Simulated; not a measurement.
# AlSi, r2SCAN: a self-consistent calculation at fixed positions

Program: an electronic-structure code (development build), plane waves with its own PAW datasets. The cell is a known structure type with other elements put in, then strained and with its atoms displaced. It was generated, and needn't be a real material.

## Input

Lengths are in Å, energies in eV and positions fractional. Keys for the starting density, mixing and convergence are left out.

```yaml
crystal:
  lattice:
    - [-0.030202, 2.582117, 2.581028]
    - [2.548203, 0.013414, 2.537412]
    - [2.597608, 2.587906, -0.035991]
  atoms:
    - { symbol: Al, position: [0.463453, 0.518539, 0.519481] }
    - { symbol: Si, position: [0.950244, 0.048423, 0.001764] }
kpoints:
  mp_grid: { grid: [6, 6, 6], shift: [0.5, 0.5, 0.5] }
magnetization:
  spin_polarized: false
scf:
  occupations: { method: fermi_dirac }
  lower_state_search: "off"
hamiltonian:
  pseudopotentials: { kind: paw }
  xc: r2scan
basis:
  ecutwfc: 500
```

## Result

- Free energy: -1178.7137 eV per cell, -589.3569 eV per atom (its zero depends on the PAW datasets)
- Energy extrapolated to zero smearing: -1178.6968 eV per cell
- Valence electrons: 7
- k-points at the start of the run: 108
- Spin: not polarised

Electrons near each atom are the smooth valence density's integral over a sphere (radii in Å: Al 1.40, Si 1.40). The spheres may overlap, only waves up to 11 Å⁻¹ are summed, and the values aren't ionic charges.

| Atom | Electrons |
|---|---|
| Al 1 | 2.18 |
| Si 2 | 3.37 |

Long-wave Fourier components of the smooth valence density, as its integral over the cell times exp(-iG·r), in electrons:

| h k l | d, Å | Re | Im |
|---|---|---|---|
| 0 0 1 | 3.015 | 0.61 | 0.06 |
| 1 0 0 | 3.006 | 0.56 | 0.23 |
| 1 1 1 | 2.960 | 0.60 | 0.00 |
| 0 1 0 | 2.939 | 0.53 | -0.28 |
| 0 1 1 | 2.587 | 0.71 | -0.22 |
| 1 0 1 | 2.578 | 0.70 | 0.18 |
| 1 1 0 | 2.576 | 0.72 | 0.02 |
| 1 0 -1 | 1.854 | -0.28 | -0.10 |
| 1 1 2 | 1.833 | -0.28 | 0.02 |
| 2 1 1 | 1.825 | -0.28 | -0.07 |
| 0 1 -1 | 1.820 | -0.29 | 0.04 |
| 1 -1 0 | 1.819 | -0.26 | -0.13 |
| 1 2 1 | 1.798 | -0.27 | 0.06 |
| 0 1 2 | 1.575 | -0.05 | 0.04 |

This state isn't known to be the ground state.
